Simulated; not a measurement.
# Br4H4, PBE: a self-consistent calculation at fixed positions

Program: an electronic-structure code (development build), plane waves with its own PAW datasets. The cell is a crystal's, with a point defect. It was generated, and needn't be a real material.

## Input

Lengths are in Å, energies in eV and positions fractional. Keys for the starting density, mixing and convergence are left out.

```yaml
crystal:
  lattice:
    - [-5.680473, 0.040281, -0.026219]
    - [0.026219, -0.00647, 5.54738]
    - [2.813065, 5.523509, 2.780329]
  atoms:
    - { symbol: Br, position: [0.003655, 0.035553, 0.008753] }
    - { symbol: H, position: [0.488158, 0.462153, 0.023251] }
    - { symbol: H, position: [0.771218, 0.733532, 0.5066] }
    - { symbol: H, position: [0.223948, 0.269392, 0.463841] }
    - { symbol: Br, position: [0.715298, 0.315229, 0.450458] }
    - { symbol: Br, position: [0.216277, 0.764033, 0.507388] }
    - { symbol: H, position: [0.039554, 0.459877, 0.018425] }
    - { symbol: Br, position: [0.507419, 0.964487, 0.028964] }
kpoints:
  mp_grid: { grid: [4, 4, 3], shift: [0.0, 0.5, 0.5] }
magnetization:
  spin_polarized: false
scf:
  occupations: { method: gaussian, width: 0.0205 }
  lower_state_search: "off"
hamiltonian:
  pseudopotentials: { kind: paw }
  xc: pbe
total_charge: 1
basis:
  ecutwfc: 420
```

## Result

- Free energy: -11187.7405 eV per cell, -1398.4676 eV per atom (its zero depends on the PAW datasets)
- Energy extrapolated to zero smearing: -11187.7397 eV per cell
- Valence electrons: 31
- k-points at the start of the run: 24
- Spin: not polarised

Electrons near each atom are the smooth valence density's integral over a sphere (radii in Å: Br 1.40, H 0.66). The spheres may overlap, only waves up to 11 Å⁻¹ are summed, and the values aren't ionic charges.

| Atom | Electrons |
|---|---|
| Br 1 | 5.67 |
| H 2 | 0.36 |
| H 3 | 0.33 |
| H 4 | 0.34 |
| Br 5 | 5.69 |
| Br 6 | 5.71 |
| H 7 | 0.38 |
| Br 8 | 5.73 |

Long-wave Fourier components of the smooth valence density, as its integral over the cell times exp(-iG·r), in electrons:

| h k l | d, Å | Re | Im |
|---|---|---|---|
| 0 0 1 | 5.546 | 0.07 | -2.99 |
| 1 0 0 | 5.085 | 0.06 | -0.16 |
| 1 0 -1 | 5.027 | -1.83 | -0.91 |
| 0 1 0 | 4.966 | 6.38 | -0.02 |
| 0 1 1 | 4.957 | 7.89 | -1.25 |
| 1 -1 -1 | 3.987 | 6.36 | 4.43 |
| 1 1 0 | 3.950 | 6.61 | -1.78 |
| 1 -1 0 | 3.256 | -4.53 | -1.15 |
| 1 1 1 | 3.230 | -5.44 | -1.24 |
| 1 -1 -2 | 3.220 | -5.16 | -0.58 |
| 1 1 -1 | 3.205 | -4.71 | -0.64 |
| 1 0 1 | 3.119 | 0.73 | 0.64 |
| 0 1 -1 | 3.080 | 6.46 | -0.53 |
| 1 0 -2 | 3.079 | 2.09 | -0.97 |

This state isn't known to be the ground state.
